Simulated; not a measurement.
# B2YIr2, a composed functional: a self-consistent calculation at fixed positions

Program: an electronic-structure code (development build), plane waves with its own PAW datasets. The cell is a crystal's, with a point defect. It was generated, and needn't be a real material.

## Input

Lengths are in Å, energies in eV and positions fractional. Keys for the starting density, mixing and convergence are left out.

```yaml
crystal:
  lattice:
    - [2.741266, 4.635706, -0.04586]
    - [2.689377, -4.605714, -0.048111]
    - [0.074155, -0.000629, -3.007199]
  atoms:
    - { symbol: B, position: [0.345724, 0.659064, 0.005314] }
    - { symbol: B, position: [0.697995, 0.333702, 0.999126] }
    - { symbol: "Y", position: [0.012825, 0.972137, 0.997544] }
    - { symbol: Ir, position: [0.532233, 0.039255, 0.537893] }
    - { symbol: Ir, position: [0.448592, 0.484831, 0.496512] }
kpoints:
  mp_grid: { grid: [4, 4, 6], shift: [0.5, 0.0, 0.5] }
magnetization:
  spin_polarized: false
scf:
  occupations: { method: fermi_dirac }
  lower_state_search: "off"
hamiltonian:
  pseudopotentials: { kind: paw }
  xc: { exchange: { slater: 0.49, rpw86: 0.51 }, correlation: lyp }
basis:
  ecutwfc: 420
```

## Result

- Free energy: -27666.2789 eV per cell, -5533.2558 eV per atom (its zero depends on the PAW datasets)
- Energy extrapolated to zero smearing: -27666.2216 eV per cell
- Valence electrons: 51
- k-points at the start of the run: 48
- Spin: not polarised

Electrons near each atom are the smooth valence density's integral over a sphere (radii in Å: B 1.15, Y 1.40, Ir 1.40). The spheres may overlap, only waves up to 11 Å⁻¹ are summed, and the values aren't ionic charges.

| Atom | Electrons |
|---|---|
| B 1 | 3.23 |
| B 2 | 3.00 |
| Y 3 | 9.00 |
| Ir 4 | 16.40 |
| Ir 5 | 16.43 |

Long-wave Fourier components of the smooth valence density, as its integral over the cell times exp(-iG·r), in electrons:

| h k l | d, Å | Re | Im |
|---|---|---|---|
| 1 0 0 | 4.702 | -20.2 | -1.96 |
| 0 1 0 | 4.657 | 4.97 | -3.32 |
| 1 -1 0 | 4.620 | 4.84 | 0.91 |
| 0 0 1 | 3.006 | -11.8 | 2.21 |
| 1 1 0 | 2.713 | 6.89 | 7.63 |
| 2 -1 0 | 2.692 | 7.57 | -8.22 |
| 1 -2 0 | 2.666 | -10.7 | -6.12 |
| 1 0 1 | 2.575 | 18.8 | -0.89 |
| 0 1 1 | 2.568 | 4.17 | 5.79 |
| 1 -1 -1 | 2.520 | 2.86 | -0.34 |
| 1 -1 1 | 2.518 | 3.25 | -4.47 |
| 1 0 -1 | 2.492 | 18.9 | 2.41 |
| 0 1 -1 | 2.484 | 3.06 | 1.28 |
| 2 0 0 | 2.351 | 15.2 | 1.19 |

This state isn't known to be the ground state.
